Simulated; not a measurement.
# Sb2Au2Nd2, r2SCAN: a self-consistent calculation at fixed positions

Program: an electronic-structure code (development build), plane waves with its own PAW datasets. The cell is a known structure type with other elements put in, at an estimated volume. It was generated, and needn't be a real material.

## Input

Lengths are in Å, energies in eV and positions fractional. Keys for the starting density, mixing and convergence are left out.

```yaml
crystal:
  lattice:
    - [2.310918, 4.002626, 0.0]
    - [-2.310918, 4.002626, 0.0]
    - [0.0, 0.0, 8.40028]
  atoms:
    - { symbol: Sb, position: [0.3333, 0.3334, 0.25] }
    - { symbol: Sb, position: [0.6666, 0.6667, 0.75] }
    - { symbol: Au, position: [0.3333, 0.3334, 0.75] }
    - { symbol: Au, position: [0.6666, 0.6667, 0.25] }
    - { symbol: Nd, position: [0.0, 0.0, 0.0] }
    - { symbol: Nd, position: [0.0, 0.0, 0.5] }
kpoints:
  mp_grid: { grid: [5, 5, 2], shift: [0.0, 0.0, 0.0] }
magnetization:
  spin_polarized: false
scf:
  occupations: { method: fermi_dirac, width: 0.0586 }
  lower_state_search: standard
hamiltonian:
  pseudopotentials: { kind: paw }
  xc: r2scan
basis:
  ecutwfc: 500
```

## Result

- Free energy: -54015.4466 eV per cell, -9002.5744 eV per atom (its zero depends on the PAW datasets)
- Energy extrapolated to zero smearing: -54015.2571 eV per cell
- Valence electrons: 96
- k-points at the start of the run: 18
- Spin: not polarised

Electrons near each atom are the smooth valence density's integral over a sphere (radii in Å: Sb 1.40, Au 1.40, Nd 1.40). The spheres may overlap, only waves up to 11 Å⁻¹ are summed, and the values aren't ionic charges.

| Atom | Electrons |
|---|---|
| Sb 1 | 13.31 |
| Sb 2 | 13.31 |
| Au 3 | 18.02 |
| Au 4 | 18.02 |
| Nd 5 | 11.45 |
| Nd 6 | 11.45 |

Long-wave Fourier components of the smooth valence density, as its integral over the cell times exp(-iG·r), in electrons:

| h k l | d, Å | Re | Im |
|---|---|---|---|
| 0 0 2 | 4.200 | -33.4 | 0.00 |
| 0 1 0 | 4.003 | -7.84 | 0.01 |
| 1 0 0 | 4.003 | -7.84 | -0.01 |
| 1 1 0 | 4.003 | -7.83 | 0.00 |
| 0 1 1 | 3.613 | 5.69 | 0.00 |
| 0 1 -1 | 3.613 | -5.69 | 0.00 |
| 1 0 1 | 3.613 | 5.69 | 0.00 |
| 1 0 -1 | 3.613 | -5.69 | 0.00 |
| 1 1 1 | 3.613 | -5.69 | 0.00 |
| 1 1 -1 | 3.613 | 5.69 | 0.00 |
| 0 1 2 | 2.898 | 32.5 | -0.01 |
| 0 1 -2 | 2.898 | 32.5 | -0.01 |
| 1 0 2 | 2.898 | 32.5 | 0.01 |
| 1 0 -2 | 2.898 | 32.5 | 0.01 |

This state isn't known to be the ground state.
